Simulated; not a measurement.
# In3La3Rh3, a composed functional: a self-consistent calculation at fixed positions

Program: an electronic-structure code (development build), plane waves with its own PAW datasets. The cell is a known structure type with other elements put in, then strained and with its atoms displaced. It was generated, and needn't be a real material.

## Input

Lengths are in Å, energies in eV and positions fractional. Keys for the starting density, mixing and convergence are left out.

```yaml
crystal:
  lattice:
    - [3.971424, 6.667437, -0.203583]
    - [-3.622449, 6.465956, -0.040483]
    - [-0.093603, -0.080869, 4.491136]
  atoms:
    - { symbol: In, position: [0.217486, 0.769031, 0.03115] }
    - { symbol: In, position: [0.763593, 0.00929, 0.011135] }
    - { symbol: In, position: [0.983935, 0.24904, 0.993474] }
    - { symbol: La, position: [0.584437, 0.438283, 0.524977] }
    - { symbol: La, position: [0.402107, 0.986644, 0.539344] }
    - { symbol: La, position: [0.973508, 0.607327, 0.499094] }
    - { symbol: Rh, position: [0.981019, 0.009136, 0.496079] }
    - { symbol: Rh, position: [0.301129, 0.319253, 0.958821] }
    - { symbol: Rh, position: [0.643249, 0.684999, 0.986846] }
kpoints:
  mp_grid: { grid: [2, 2, 2], shift: [0, 0, 0] }
magnetization:
  spin_polarized: false
scf:
  occupations: { method: fermi_dirac }
hamiltonian:
  pseudopotentials: { kind: paw }
  xc:
    exchange: pbe
    correlation: pbe
    exx: [{ coeff: 0.33, omega: 0.869 }, { coeff: 0.035 }]
basis:
  ecutwfc: 420
```

## Result

The hybrid ran on the mesh above. Its free energy and density were then corrected to a 3×3×4 mesh, by adding the change that a PBE run showed between the two meshes.

- Free energy: -54797.5406 eV per cell, -6088.6156 eV per atom (its zero depends on the PAW datasets)
- Valence electrons: 123
- k-points at the start of the run: 8
- Spin: not polarised

Electrons near each atom are the smooth valence density's integral over a sphere (radii in Å: In 1.40, La 1.40, Rh 1.40). The spheres may overlap, only waves up to 11 Å⁻¹ are summed, and the values aren't ionic charges.

| Atom | Electrons |
|---|---|
| In 1 | 11.51 |
| In 2 | 11.53 |
| In 3 | 11.54 |
| La 4 | 8.18 |
| La 5 | 8.22 |
| La 6 | 8.18 |
| Rh 7 | 16.30 |
| Rh 8 | 16.17 |
| Rh 9 | 16.27 |

Long-wave Fourier components of the smooth valence density, as its integral over the cell times exp(-iG·r), in electrons:

| h k l | d, Å | Re | Im |
|---|---|---|---|
| 1 0 0 | 6.716 | 9.55 | 1.43 |
| 1 1 0 | 6.557 | 5.52 | -3.73 |
| 0 1 0 | 6.420 | 9.46 | 1.35 |
| 0 0 1 | 4.486 | 23.3 | 4.83 |
| 2 1 0 | 3.875 | 23.7 | 6.08 |
| 1 0 -1 | 3.827 | -10.8 | 1.35 |
| 1 -1 0 | 3.791 | 23.1 | 10.8 |
| 1 1 -1 | 3.764 | -13.9 | 3.86 |
| 0 1 1 | 3.708 | -4.57 | -3.71 |
| 1 2 0 | 3.704 | 22.9 | 10.2 |
| 0 1 -1 | 3.647 | -13.0 | 1.04 |
| 1 1 1 | 3.644 | -12.0 | -6.40 |
| 1 0 1 | 3.641 | -7.68 | -6.36 |
| 2 0 0 | 3.358 | -0.02 | 0.03 |

This state isn't known to be the ground state.
